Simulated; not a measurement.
# Rb2O6N2, a composed functional: a self-consistent calculation at fixed positions

Program: an electronic-structure code (development build), plane waves with its own PAW datasets. The cell is a slab in vacuum. It was generated, and needn't be a real material.

## Input

Lengths are in Å, energies in eV and positions fractional. Keys for the starting density, mixing and convergence are left out.

```yaml
crystal:
  lattice:
    - [5.615019, 0.0, 0.0]
    - [-0.102174, 7.202854, 0.0]
    - [0.0, 0.0, 20.31952033]
  atoms:
    - { symbol: Rb, position: [0.012073, 0.728018, 0.50105284] }
    - { symbol: Rb, position: [0.507237, 0.358725, 0.56438102] }
    - { symbol: O, position: [0.001831, 0.317266, 0.53807367] }
    - { symbol: O, position: [0.511745, 0.797989, 0.53720303] }
    - { symbol: O, position: [0.180741, 0.121068, 0.47042827] }
    - { symbol: O, position: [0.813106, 0.1325, 0.46799421] }
    - { symbol: O, position: [0.65854, 0.507228, 0.41831696] }
    - { symbol: O, position: [0.295752, 0.508071, 0.42964761] }
    - { symbol: "N", position: [0.993183, 0.20228, 0.49055756] }
    - { symbol: "N", position: [0.515341, 0.920137, 0.58168304] }
kpoints:
  mp_grid: { grid: [3, 3, 1], shift: [0.5, 0.5, 0.0] }
magnetization:
  spin_polarized: false
scf:
  occupations: { method: fermi_dirac }
  lower_state_search: "off"
hamiltonian:
  pseudopotentials: { kind: paw }
  xc: { exchange: r2scan, correlation: pbesol }
efield:
  axis: 3
  dipole_correction: true
basis:
  ecutwfc: 500
```

## Result

- Free energy: -10743.5333 eV per cell, -1074.3533 eV per atom (its zero depends on the PAW datasets)
- Energy extrapolated to zero smearing: -10743.3057 eV per cell
- Valence electrons: 64
- k-points at the start of the run: 5
- Spin: not polarised

Electrons near each atom are the smooth valence density's integral over a sphere (radii in Å: Rb 1.40, O 0.95, N 1.02). The spheres may overlap, only waves up to 11 Å⁻¹ are summed, and the values aren't ionic charges.

| Atom | Electrons |
|---|---|
| Rb 1 | 7.47 |
| Rb 2 | 7.46 |
| O 3 | 6.00 |
| O 4 | 5.82 |
| O 5 | 5.93 |
| O 6 | 6.06 |
| O 7 | 5.16 |
| O 8 | 5.20 |
| N 9 | 6.73 |
| N 10 | 5.08 |

Long-wave Fourier components of the smooth valence density, as its integral over the cell times exp(-iG·r), in electrons:

| h k l | d, Å | Re | Im |
|---|---|---|---|
| 0 0 1 | 20.320 | -60.0 | 0.38 |
| 0 0 2 | 10.160 | 49.1 | -0.65 |
| 0 1 0 | 7.203 | -4.49 | -8.09 |
| 0 1 1 | 6.789 | 2.97 | 11.4 |
| 0 1 -1 | 6.789 | 3.88 | 4.07 |
| 0 0 3 | 6.773 | -34.2 | 0.75 |
| 0 1 2 | 5.876 | 0.46 | -12.6 |
| 0 1 -2 | 5.876 | -1.60 | -0.94 |
| 1 0 0 | 5.614 | -0.34 | 0.08 |
| 1 0 1 | 5.412 | -1.53 | -3.43 |
| 1 0 -1 | 5.412 | -0.91 | 3.65 |
| 0 0 4 | 5.080 | 18.7 | -0.72 |
| 0 1 3 | 4.934 | -5.02 | 10.9 |
| 0 1 -3 | 4.934 | -1.42 | -0.27 |

This state isn't known to be the ground state.
